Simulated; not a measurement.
# Cu2O6V2, PBEsol +U: a self-consistent calculation at fixed positions

Program: an electronic-structure code (development build), plane waves with its own PAW datasets. The cell is a slab in vacuum. It was generated, and needn't be a real material.

## Input

Lengths are in Å, energies in eV and positions fractional. Keys for the starting density, mixing and convergence are left out.

```yaml
crystal:
  lattice:
    - [4.953571, 0.0, 0.0]
    - [2.090179, 4.28729, 0.0]
    - [0.0, 0.0, 21.1399]
  atoms:
    - { symbol: Cu, position: [0.86531, 0.785584, 0.59791674] }
    - { symbol: Cu, position: [0.836314, 0.828269, 0.40208326] }
    - { symbol: O, position: [0.239458, 0.416983, 0.5536652] }
    - { symbol: O, position: [0.860593, 0.161797, 0.55323011] }
    - { symbol: O, position: [0.509055, 0.774256, 0.55535695] }
    - { symbol: O, position: [0.474535, 0.178791, 0.4489783] }
    - { symbol: O, position: [0.857901, 0.443659, 0.44852238] }
    - { symbol: O, position: [0.208852, 0.825781, 0.44902401] }
    - { symbol: V, position: [0.194746, 0.124723, 0.51566688] }
    - { symbol: V, position: [0.520688, 0.473059, 0.48718896] }
kpoints:
  mp_grid: { grid: [4, 4, 1], shift: [0.5, 0.5, 0.0] }
magnetization:
  spin_polarized: false
scf:
  occupations: { method: fermi_dirac }
  lower_state_search: "off"
hamiltonian:
  pseudopotentials: { kind: paw }
  xc: pbesol
  hubbard:
    projectors: all-electron-ortho-atomic
    sites:
      - { species: Cu, l: d, u_eff: 6.72 }
      - { species: V, l: d, u_eff: 2.76 }
efield:
  axis: 3
  dipole_correction: true
  amplitude: -0.077
basis:
  ecutwfc: 420
```

## Result

- Free energy: -22305.2686 eV per cell, -2230.5269 eV per atom (its zero depends on the PAW datasets)
- Energy extrapolated to zero smearing: -22305.2684 eV per cell
- Valence electrons: 100
- k-points at the start of the run: 8
- Spin: not polarised

Electrons near each atom are the smooth valence density's integral over a sphere (radii in Å: Cu 1.40, O 0.95, V 1.40). The spheres may overlap, only waves up to 11 Å⁻¹ are summed, and the values aren't ionic charges.

| Atom | Electrons |
|---|---|
| Cu 1 | 18.42 |
| Cu 2 | 18.34 |
| O 3 | 5.71 |
| O 4 | 5.65 |
| O 5 | 5.63 |
| O 6 | 5.70 |
| O 7 | 5.62 |
| O 8 | 5.63 |
| V 9 | 13.78 |
| V 10 | 13.63 |

Eigenvalues of the Hubbard occupation matrices (for one spin):

- Cu 1 3d: 0.98 0.98 0.99 0.99 1.00
- Cu 2 3d: 0.98 0.99 0.99 0.99 1.00
- V 9 3d: 0.27 0.28 0.30 0.36 0.39
- V 10 3d: 0.27 0.28 0.30 0.36 0.39

Long-wave Fourier components of the smooth valence density, as its integral over the cell times exp(-iG·r), in electrons:

| h k l | d, Å | Re | Im |
|---|---|---|---|
| 0 0 1 | 21.140 | -90.3 | 0.56 |
| 0 0 2 | 10.570 | 64.6 | -0.96 |
| 0 0 3 | 7.047 | -31.5 | 1.12 |
| 0 0 4 | 5.285 | 1.46 | -1.00 |
| 1 0 0 | 4.453 | 10.8 | 15.7 |
| 1 0 1 | 4.357 | -5.66 | -8.89 |
| 1 0 -1 | 4.357 | -9.20 | -13.1 |
| 0 1 0 | 4.287 | 7.40 | 18.0 |
| 0 0 5 | 4.228 | 17.7 | 0.65 |
| 0 1 1 | 4.202 | -5.75 | -13.8 |
| 0 1 -1 | 4.202 | -5.01 | -11.6 |
| 1 1 0 | 4.119 | -10.5 | 15.4 |
| 1 0 2 | 4.103 | -4.48 | -4.74 |
| 1 0 -2 | 4.103 | 1.76 | 2.57 |

This state isn't known to be the ground state.
